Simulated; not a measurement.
# CoF6Zn, r2SCAN +U: a self-consistent calculation at fixed positions

Program: an electronic-structure code (development build), plane waves with its own PAW datasets. The cell is a known structure type with other elements put in, then strained and with its atoms displaced. It was generated, and needn't be a real material.

## Input

Lengths are in Å, energies in eV and positions fractional. Keys for the starting density, mixing and convergence are left out.

```yaml
crystal:
  lattice:
    - [2.498666, 4.238266, 0.006796]
    - [-2.569335, 4.279067, 0.031801]
    - [0.000426, -2.818498, 4.401255]
  atoms:
    - { symbol: Co, position: [0.983947, 0.992518, 0.013919] }
    - { symbol: F, position: [0.210282, 0.661286, 0.748285] }
    - { symbol: F, position: [0.854847, 0.262658, 0.74831] }
    - { symbol: F, position: [0.673139, 0.861948, 0.740798] }
    - { symbol: F, position: [0.789347, 0.356984, 0.257451] }
    - { symbol: F, position: [0.176749, 0.750552, 0.253343] }
    - { symbol: F, position: [0.366304, 0.153736, 0.252779] }
    - { symbol: Zn, position: [0.508588, 0.502363, 0.495244] }
kpoints:
  mp_grid: { grid: [5, 4, 4], shift: [0.5, 0.0, 0.0] }
magnetization:
  spin_polarized: true
scf:
  occupations: { method: fermi_dirac, width: 0.0157 }
hamiltonian:
  pseudopotentials: { kind: paw }
  xc: r2scan
  hubbard:
    projectors: all-electron-ortho-atomic
    sites: [{ species: Co, l: d, u: 3.47, j: 0.63 }]
basis:
  ecutwfc: 500
```

## Result

- Free energy: -13312.8434 eV per cell, -1664.1054 eV per atom (its zero depends on the PAW datasets)
- Energy extrapolated to zero smearing: -13312.8424 eV per cell
- Valence electrons: 71
- k-points at the start of the run: 42
- Spin: collinear
- Total spin moment of the cell: about -3.0 μB

Electrons near each atom are the smooth valence density's integral over a sphere (radii in Å: Co 1.39, F 0.96, Zn 1.40). The spheres may overlap, only waves up to 11 Å⁻¹ are summed, and the values aren't ionic charges. The spin moments are the program's own, from other spheres that don't overlap.

| Atom | Electrons | Spin moment, μB |
|---|---|---|
| Co 1 | 17.98 | -2.74 |
| F 2 | 6.72 | 0.02 |
| F 3 | 6.72 | 0.08 |
| F 4 | 6.81 | -0.12 |
| F 5 | 6.76 | -0.06 |
| F 6 | 6.81 | -0.04 |
| F 7 | 6.73 | 0.05 |
| Zn 8 | 12.31 | 0.17 |

Eigenvalues of the Hubbard occupation matrices (spin up; spin down):

- Co 1 3d: 0.12 0.14 0.27 0.32 1.00; 0.89 0.95 0.99 0.99 0.99

Long-wave Fourier components of the smooth valence density, as its integral over the cell times exp(-iG·r), in electrons:

| h k l | d, Å | Re | Im |
|---|---|---|---|
| 0 0 1 | 4.414 | 3.31 | -1.50 |
| 0 1 0 | 4.180 | 4.22 | 0.79 |
| 1 0 0 | 4.106 | 6.84 | 2.09 |
| 1 1 -1 | 4.043 | 7.04 | 4.42 |
| 0 1 -1 | 3.634 | 29.1 | 0.81 |
| 1 0 -1 | 3.627 | 30.0 | -0.93 |
| 1 1 0 | 3.596 | 27.6 | 1.57 |
| 0 1 1 | 2.659 | 12.9 | 0.05 |
| 1 0 1 | 2.623 | 12.1 | 1.56 |
| 1 1 -2 | 2.602 | 13.0 | 1.71 |
| 1 -1 0 | 2.534 | 3.93 | 0.01 |
| 1 2 -1 | 2.494 | 4.60 | 5.22 |
| 2 1 -1 | 2.460 | 8.82 | 4.42 |
| 1 0 -2 | 2.262 | 0.73 | 3.30 |

This state isn't known to be the ground state.
